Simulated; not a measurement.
# Br4Bi8O16Yb4, PBE: a self-consistent calculation at fixed positions

Program: an electronic-structure code (development build), plane waves with its own PAW datasets. The cell is a slab in vacuum. It was generated, and needn't be a real material.

## Input

Lengths are in Å, energies in eV and positions fractional. Keys for the starting density, mixing and convergence are left out.

```yaml
crystal:
  lattice:
    - [3.891751, 0.0, 0.0]
    - [0.021305, 9.249736, 0.0]
    - [0.0, 0.0, 28.335306]
  atoms:
    - { symbol: Br, position: [0.003374, 0.511923, 0.102699] }
    - { symbol: Br, position: [0.030175, 0.503135, 0.242816] }
    - { symbol: Br, position: [0.020212, 0.504879, 0.376928] }
    - { symbol: Br, position: [0.042613, 0.510882, 0.512667] }
    - { symbol: Bi, position: [0.522536, 0.267778, 0.032486] }
    - { symbol: Bi, position: [0.521282, 0.270348, 0.173437] }
    - { symbol: Bi, position: [0.505287, 0.270103, 0.308837] }
    - { symbol: Bi, position: [0.488239, 0.27556, 0.446111] }
    - { symbol: Bi, position: [0.510123, 0.728931, 0.031048] }
    - { symbol: Bi, position: [0.493214, 0.726621, 0.173276] }
    - { symbol: Bi, position: [0.497483, 0.735966, 0.307687] }
    - { symbol: Bi, position: [0.509755, 0.729654, 0.447104] }
    - { symbol: O, position: [0.481296, 0.153592, 0.104547] }
    - { symbol: O, position: [0.50534, 0.154665, 0.237818] }
    - { symbol: O, position: [0.503434, 0.14889, 0.377212] }
    - { symbol: O, position: [0.530943, 0.158698, 0.51395] }
    - { symbol: O, position: [0.981066, 0.14814, 0.036881] }
    - { symbol: O, position: [0.99371, 0.144197, 0.171702] }
    - { symbol: O, position: [0.013197, 0.148117, 0.308183] }
    - { symbol: O, position: [0.025639, 0.16347, 0.44453] }
    - { symbol: O, position: [0.492994, 0.85389, 0.103107] }
    - { symbol: O, position: [0.527881, 0.857453, 0.241664] }
    - { symbol: O, position: [0.520486, 0.857586, 0.373888] }
    - { symbol: O, position: [0.501187, 0.860623, 0.514218] }
    - { symbol: O, position: [0.995835, 0.851935, 0.033993] }
    - { symbol: O, position: [0.014456, 0.854032, 0.16864] }
    - { symbol: O, position: [0.015953, 0.851247, 0.309242] }
    - { symbol: O, position: [0.010074, 0.852015, 0.446454] }
    - { symbol: Yb, position: [0.03074, 0.001451, 0.103366] }
    - { symbol: Yb, position: [0.017493, 0.006296, 0.240495] }
    - { symbol: Yb, position: [0.015406, 0.00199, 0.379392] }
    - { symbol: Yb, position: [0.008477, 0.010112, 0.514248] }
kpoints:
  mp_grid: { grid: [5, 2, 1], shift: [0.0, 0.5, 0.0] }
magnetization:
  spin_polarized: false
scf:
  occupations: { method: fermi_dirac }
  lower_state_search: "off"
hamiltonian:
  pseudopotentials: { kind: paw }
  xc: pbe
basis:
  ecutwfc: 420
```

## Result

- Free energy: -174575.5262 eV per cell, -5455.4852 eV per atom (its zero depends on the PAW datasets)
- Energy extrapolated to zero smearing: -174574.9716 eV per cell
- Valence electrons: 340
- k-points at the start of the run: 5
- Spin: not polarised

Electrons near each atom are the smooth valence density's integral over a sphere (radii in Å: Br 1.40, Bi 1.40, O 0.95, Yb 1.40). The spheres may overlap, only waves up to 11 Å⁻¹ are summed, and the values aren't ionic charges.

| Atom | Electrons |
|---|---|
| Br 1 | 6.03 |
| Br 2 | 6.07 |
| Br 3 | 6.06 |
| Br 4 | 5.97 |
| Bi 5 | 12.68 |
| Bi 6 | 12.80 |
| Bi 7 | 12.71 |
| Bi 8 | 12.78 |
| Bi 9 | 12.62 |
| Bi 10 | 12.67 |
| Bi 11 | 12.82 |
| Bi 12 | 12.65 |
| O 13 | 5.64 |
| O 14 | 5.71 |
| O 15 | 5.66 |
| O 16 | 5.56 |
| O 17 | 5.60 |
| O 18 | 5.68 |
| O 19 | 5.68 |
| O 20 | 5.70 |
| O 21 | 5.62 |
| O 22 | 5.68 |
| O 23 | 5.66 |
| O 24 | 5.54 |
| O 25 | 5.56 |
| O 26 | 5.66 |
| O 27 | 5.68 |
| O 28 | 5.66 |
| Yb 29 | 22.10 |
| Yb 30 | 22.03 |
| Yb 31 | 22.00 |
| Yb 32 | 21.91 |

Long-wave Fourier components of the smooth valence density, as its integral over the cell times exp(-iG·r), in electrons:

| h k l | d, Å | Re | Im |
|---|---|---|---|
| 0 0 1 | 28.335 | -30.9 | -193 |
| 0 0 2 | 14.168 | 28.5 | -8.21 |
| 0 0 3 | 9.445 | -27.5 | -51.8 |
| 0 1 0 | 9.250 | 107 | -2.75 |
| 0 1 1 | 8.793 | -19.7 | -57.9 |
| 0 1 -1 | 8.793 | -17.0 | 61.7 |
| 0 1 2 | 7.745 | 7.37 | -6.62 |
| 0 1 -2 | 7.745 | 7.64 | 5.93 |
| 0 0 4 | 7.084 | 25.8 | -15.6 |
| 0 1 3 | 6.609 | -17.7 | -10.9 |
| 0 1 -3 | 6.609 | -18.1 | 15.1 |
| 0 0 5 | 5.667 | -21.1 | -21.1 |
| 0 1 4 | 5.624 | 3.11 | -13.5 |
| 0 1 -4 | 5.624 | 1.35 | 11.5 |

This state isn't known to be the ground state.
